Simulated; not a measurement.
# CaCuCl3, PBE: a self-consistent calculation at fixed positions

Program: an electronic-structure code (development build), plane waves with its own PAW datasets. The cell is a known structure type with other elements put in, at an estimated volume. It was generated, and needn't be a real material.

## Input

Lengths are in Å, energies in eV and positions fractional. Keys for the starting density, mixing and convergence are left out.

```yaml
crystal:
  lattice:
    - [4.78993642, 0.0, 0.0]
    - [0.0, 4.78993642, 0.0]
    - [0.0, 0.0, 4.78993642]
  atoms:
    - { symbol: Ca, position: [0.0, 0.0, 0.0] }
    - { symbol: Cu, position: [0.5, 0.5, 0.5] }
    - { symbol: Cl, position: [0.0, 0.5, 0.5] }
    - { symbol: Cl, position: [0.5, 0.0, 0.5] }
    - { symbol: Cl, position: [0.5, 0.5, 0.0] }
kpoints:
  mp_grid: { grid: [4, 4, 4], shift: [0.5, 0.5, 0.5] }
magnetization:
  spin_polarized: false
scf:
  occupations: { method: fermi_dirac, width: 0.0248 }
  lower_state_search: "off"
hamiltonian:
  pseudopotentials: { kind: paw }
  xc: pbe
basis:
  ecutwfc: 420
```

## Result

- Free energy: -11686.4993 eV per cell, -2337.2999 eV per atom (its zero depends on the PAW datasets)
- Energy extrapolated to zero smearing: -11686.4993 eV per cell
- Valence electrons: 50
- k-points at the start of the run: 4
- Spin: not polarised

Electrons near each atom are the smooth valence density's integral over a sphere (radii in Å: Ca 1.40, Cu 1.40, Cl 1.28). The spheres may overlap, only waves up to 11 Å⁻¹ are summed, and the values aren't ionic charges.

| Atom | Electrons |
|---|---|
| Ca 1 | 8.10 |
| Cu 2 | 18.72 |
| Cl 3 | 6.29 |
| Cl 4 | 6.29 |
| Cl 5 | 6.29 |

Long-wave Fourier components of the smooth valence density, as its integral over the cell times exp(-iG·r), in electrons:

| h k l | d, Å | Re | Im |
|---|---|---|---|
| 0 0 1 | 4.790 | -15.1 | 0.00 |
| 0 1 0 | 4.790 | -15.1 | 0.00 |
| 1 0 0 | 4.790 | -15.1 | 0.00 |
| 0 1 1 | 3.387 | 17.2 | 0.00 |
| 0 1 -1 | 3.387 | 17.2 | 0.00 |
| 1 0 1 | 3.387 | 17.2 | 0.00 |
| 1 0 -1 | 3.387 | 17.2 | 0.00 |
| 1 1 0 | 3.387 | 17.2 | 0.00 |
| 1 -1 0 | 3.387 | 17.2 | 0.00 |
| 1 1 1 | 2.765 | 0.44 | 0.00 |
| 1 1 -1 | 2.765 | 0.44 | 0.00 |
| 1 -1 1 | 2.765 | 0.44 | 0.00 |
| 1 -1 -1 | 2.765 | 0.44 | 0.00 |
| 0 0 2 | 2.395 | 24.5 | 0.00 |

This state isn't known to be the ground state.
